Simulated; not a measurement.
# In4O8Cd2, PBE: a self-consistent calculation at fixed positions

Program: an electronic-structure code (development build), plane waves with its own PAW datasets. The cell is disordered. It was generated, and needn't be a real material.

## Input

Lengths are in Å, energies in eV and positions fractional. Keys for the starting density, mixing and convergence are left out.

```yaml
crystal:
  lattice:
    - [6.400965, 0.586356, -0.632591]
    - [0.047341, 6.018276, -0.223878]
    - [-1.131982, -0.586206, 5.574055]
  atoms:
    - { symbol: In, position: [0.476546, 0.246959, 0.921973] }
    - { symbol: In, position: [0.718046, 0.741381, 0.420013] }
    - { symbol: In, position: [0.837397, 0.55471, 0.975891] }
    - { symbol: In, position: [0.410219, 0.131475, 0.360216] }
    - { symbol: O, position: [0.542072, 0.855292, 0.017147] }
    - { symbol: O, position: [0.670285, 0.931808, 0.786881] }
    - { symbol: O, position: [0.337106, 0.506179, 0.224664] }
    - { symbol: O, position: [0.557165, 0.441677, 0.61979] }
    - { symbol: O, position: [0.27215, 0.795169, 0.057925] }
    - { symbol: O, position: [0.37111, 0.613627, 0.821595] }
    - { symbol: O, position: [0.450553, 0.736726, 0.595676] }
    - { symbol: O, position: [0.083394, 0.288266, 0.822977] }
    - { symbol: Cd, position: [0.846351, 0.272323, 0.395156] }
    - { symbol: Cd, position: [0.104146, 0.848019, 0.383047] }
kpoints:
  mp_grid: { grid: [3, 3, 4], shift: [0.0, 0.0, 0.5] }
magnetization:
  spin_polarized: false
scf:
  occupations: { method: fermi_dirac }
  lower_state_search: "off"
hamiltonian:
  pseudopotentials: { kind: paw }
  xc: pbe
basis:
  ecutwfc: 420
```

## Result

- Free energy: -43413.7995 eV per cell, -3100.9857 eV per atom (its zero depends on the PAW datasets)
- Energy extrapolated to zero smearing: -43413.6689 eV per cell
- Valence electrons: 140
- k-points at the start of the run: 18
- Spin: not polarised

Electrons near each atom are the smooth valence density's integral over a sphere (radii in Å: In 1.40, O 0.95, Cd 1.40). The spheres may overlap, only waves up to 11 Å⁻¹ are summed, and the values aren't ionic charges.

| Atom | Electrons |
|---|---|
| In 1 | 11.35 |
| In 2 | 11.50 |
| In 3 | 11.32 |
| In 4 | 11.44 |
| O 5 | 5.42 |
| O 6 | 5.43 |
| O 7 | 5.37 |
| O 8 | 5.50 |
| O 9 | 5.34 |
| O 10 | 5.34 |
| O 11 | 5.43 |
| O 12 | 5.40 |
| Cd 13 | 18.69 |
| Cd 14 | 18.77 |

Long-wave Fourier components of the smooth valence density, as its integral over the cell times exp(-iG·r), in electrons:

| h k l | d, Å | Re | Im |
|---|---|---|---|
| 1 0 0 | 6.147 | -13.4 | 5.98 |
| 0 1 0 | 5.951 | -2.21 | 6.35 |
| 0 0 1 | 5.416 | -13.8 | -15.0 |
| 1 0 -1 | 4.819 | -8.66 | 7.79 |
| 1 1 0 | 4.418 | 7.65 | -8.38 |
| 0 1 -1 | 4.258 | -13.7 | 9.27 |
| 1 -1 0 | 4.146 | -8.33 | -10.1 |
| 1 1 -1 | 4.060 | -19.6 | 16.4 |
| 0 1 1 | 3.794 | -7.93 | -10.1 |
| 1 0 1 | 3.580 | -14.2 | -20.5 |
| 1 -1 -1 | 3.494 | 12.4 | -5.80 |
| 1 -1 1 | 3.122 | -17.6 | 10.3 |
| 2 0 -1 | 3.086 | -6.14 | -5.98 |
| 2 0 0 | 3.074 | 2.86 | 11.7 |

This state isn't known to be the ground state.
